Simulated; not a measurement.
# K4AgTlAs2, r2SCAN: a self-consistent calculation at fixed positions

Program: an electronic-structure code (development build), plane waves with its own PAW datasets. The cell is a crystal's, with a point defect. It was generated, and needn't be a real material.

## Input

Lengths are in Å, energies in eV and positions fractional. Keys for the starting density, mixing and convergence are left out.

```yaml
crystal:
  lattice:
    - [4.928751, 3.989003, -0.01457]
    - [4.983701, -4.058523, 0.0326]
    - [-0.010832, 0.035854, -6.135256]
  atoms:
    - { symbol: K, position: [0.69006, 0.976662, 0.763673] }
    - { symbol: K, position: [0.305227, 0.035827, 0.248099] }
    - { symbol: K, position: [0.951653, 0.679503, 0.2563] }
    - { symbol: K, position: [0.037164, 0.319917, 0.741555] }
    - { symbol: Ag, position: [0.497473, 0.502927, 0.022165] }
    - { symbol: Tl, position: [0.500937, 0.498909, 0.501635] }
    - { symbol: As, position: [0.238413, 0.775802, 0.735633] }
    - { symbol: As, position: [0.747672, 0.236046, 0.267921] }
kpoints:
  mp_grid: { grid: [3, 3, 3], shift: [0.5, 0.5, 0.0] }
magnetization:
  spin_polarized: false
scf:
  occupations: { method: fermi_dirac }
  lower_state_search: "off"
hamiltonian:
  pseudopotentials: { kind: paw }
  xc: r2scan
basis:
  ecutwfc: 500
```

## Result

- Free energy: -34963.6631 eV per cell, -4370.4579 eV per atom (its zero depends on the PAW datasets)
- Energy extrapolated to zero smearing: -34963.5888 eV per cell
- Valence electrons: 98
- k-points at the start of the run: 14
- Spin: not polarised

Electrons near each atom are the smooth valence density's integral over a sphere (radii in Å: K 1.40, Ag 1.40, Tl 1.40, As 1.40). The spheres may overlap, only waves up to 11 Å⁻¹ are summed, and the values aren't ionic charges.

| Atom | Electrons |
|---|---|
| K 1 | 7.85 |
| K 2 | 7.85 |
| K 3 | 7.85 |
| K 4 | 7.85 |
| Ag 5 | 18.03 |
| Tl 6 | 11.47 |
| As 7 | 14.00 |
| As 8 | 14.11 |

Long-wave Fourier components of the smooth valence density, as its integral over the cell times exp(-iG·r), in electrons:

| h k l | d, Å | Re | Im |
|---|---|---|---|
| 0 1 0 | 6.290 | -16.4 | -0.46 |
| 1 0 0 | 6.205 | -18.2 | 0.24 |
| 0 0 1 | 6.135 | 3.22 | -2.24 |
| 1 1 0 | 4.956 | 35.8 | -0.02 |
| 0 1 -1 | 4.417 | 9.64 | -2.29 |
| 1 0 1 | 4.378 | 8.97 | 2.94 |
| 0 1 1 | 4.367 | -20.2 | 3.82 |
| 1 0 -1 | 4.348 | -22.5 | -3.19 |
| 1 -1 0 | 4.023 | -4.02 | -1.70 |
| 1 1 -1 | 3.862 | 2.63 | 1.69 |
| 1 1 1 | 3.849 | 4.72 | -0.92 |
| 1 -1 1 | 3.382 | -10.4 | -1.48 |
| 1 -1 -1 | 3.346 | 26.0 | 3.51 |
| 0 2 0 | 3.145 | 3.34 | 0.32 |

This state isn't known to be the ground state.
